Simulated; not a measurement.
# Fe2C2O6, PBE: a self-consistent calculation at fixed positions

Program: an electronic-structure code (development build), plane waves with its own PAW datasets. The cell matches entry 2104757 of the Crystallography Open Database, at 1.010 times its volume per atom.

## Input

Lengths are in Å, energies in eV and positions fractional. Keys for the starting density, mixing and convergence are left out.

```yaml
crystal:
  lattice:
    - [2.35126212, 1.35749423, 5.145219]
    - [-2.35126212, 1.35749423, 5.145219]
    - [0.0, -2.71499849, 5.145219]
  symmetry: { detect: false, time_reversal: true }
  atoms:
    - { symbol: Fe, position: [0.0, 0.0, 0.0], spin: 4.0 }
    - { symbol: Fe, position: [0.5, 0.5, 0.5], spin: 4.0 }
    - { symbol: C, position: [0.25, 0.25, 0.25] }
    - { symbol: C, position: [0.75, 0.75, 0.75] }
    - { symbol: O, position: [0.52427, 0.97573, 0.25] }
    - { symbol: O, position: [0.25, 0.52427, 0.97573] }
    - { symbol: O, position: [0.97573, 0.25, 0.52427] }
    - { symbol: O, position: [0.47573, 0.02427, 0.75] }
    - { symbol: O, position: [0.75, 0.47573, 0.02427] }
    - { symbol: O, position: [0.02427, 0.75, 0.47573] }
kpoints:
  mp_grid: { grid: [5, 5, 5], shift: [0.5, 0.5, 0.5] }
magnetization:
  spin_polarized: true
scf:
  occupations: { method: cold, width: 0.0104 }
  lower_state_search: standard
hamiltonian:
  pseudopotentials: { kind: paw }
  xc: pbe
basis:
  ecutwfc: 420
```

## Result

- Free energy: -12864.3482 eV per cell, -1286.4348 eV per atom (its zero depends on the PAW datasets)
- Energy extrapolated to zero smearing: -12864.3482 eV per cell
- Valence electrons: 76
- k-points at the start of the run: 63
- Spin: collinear
- Total spin moment of the cell: about 0.0 μB

Electrons near each atom are the smooth valence density's integral over a sphere (radii in Å: Fe 1.40, C 1.06, O 0.95). The spheres may overlap, only waves up to 11 Å⁻¹ are summed, and the values aren't ionic charges. The spin moments are the program's own, from other spheres that don't overlap.

| Atom | Electrons | Spin moment, μB |
|---|---|---|
| Fe 1 | 15.28 | 3.37 |
| Fe 2 | 15.28 | -3.37 |
| C 3 | 5.92 | 0.00 |
| C 4 | 5.92 | 0.00 |
| O 5 | 5.97 | 0.00 |
| O 6 | 5.97 | 0.00 |
| O 7 | 5.97 | 0.00 |
| O 8 | 5.97 | 0.00 |
| O 9 | 5.97 | 0.00 |
| O 10 | 5.97 | 0.00 |

Long-wave Fourier components of the smooth valence density, as its integral over the cell times exp(-iG·r), in electrons:

| h k l | d, Å | Re | Im |
|---|---|---|---|
| 0 1 0 | 3.938 | -0.03 | 0.00 |
| 1 0 0 | 3.938 | 0.02 | 0.00 |
| 0 1 1 | 3.602 | 13.1 | 0.00 |
| 1 0 1 | 3.602 | 13.1 | 0.00 |
| 1 1 0 | 3.602 | 13.0 | 0.00 |
| 1 2 1 | 2.801 | 31.4 | 0.00 |
| 2 1 1 | 2.801 | 31.4 | 0.00 |
| 1 1 2 | 2.801 | 31.4 | 0.00 |
| 2 2 2 | 2.573 | -6.54 | 0.00 |
| 1 2 2 | 2.460 | -0.16 | 0.00 |
| 2 1 2 | 2.460 | 0.16 | 0.00 |
| 1 -1 0 | 2.351 | 13.0 | 0.00 |
| 0 1 -1 | 2.351 | 12.9 | 0.00 |
| 1 0 -1 | 2.351 | 12.9 | 0.00 |

This state isn't known to be the ground state.
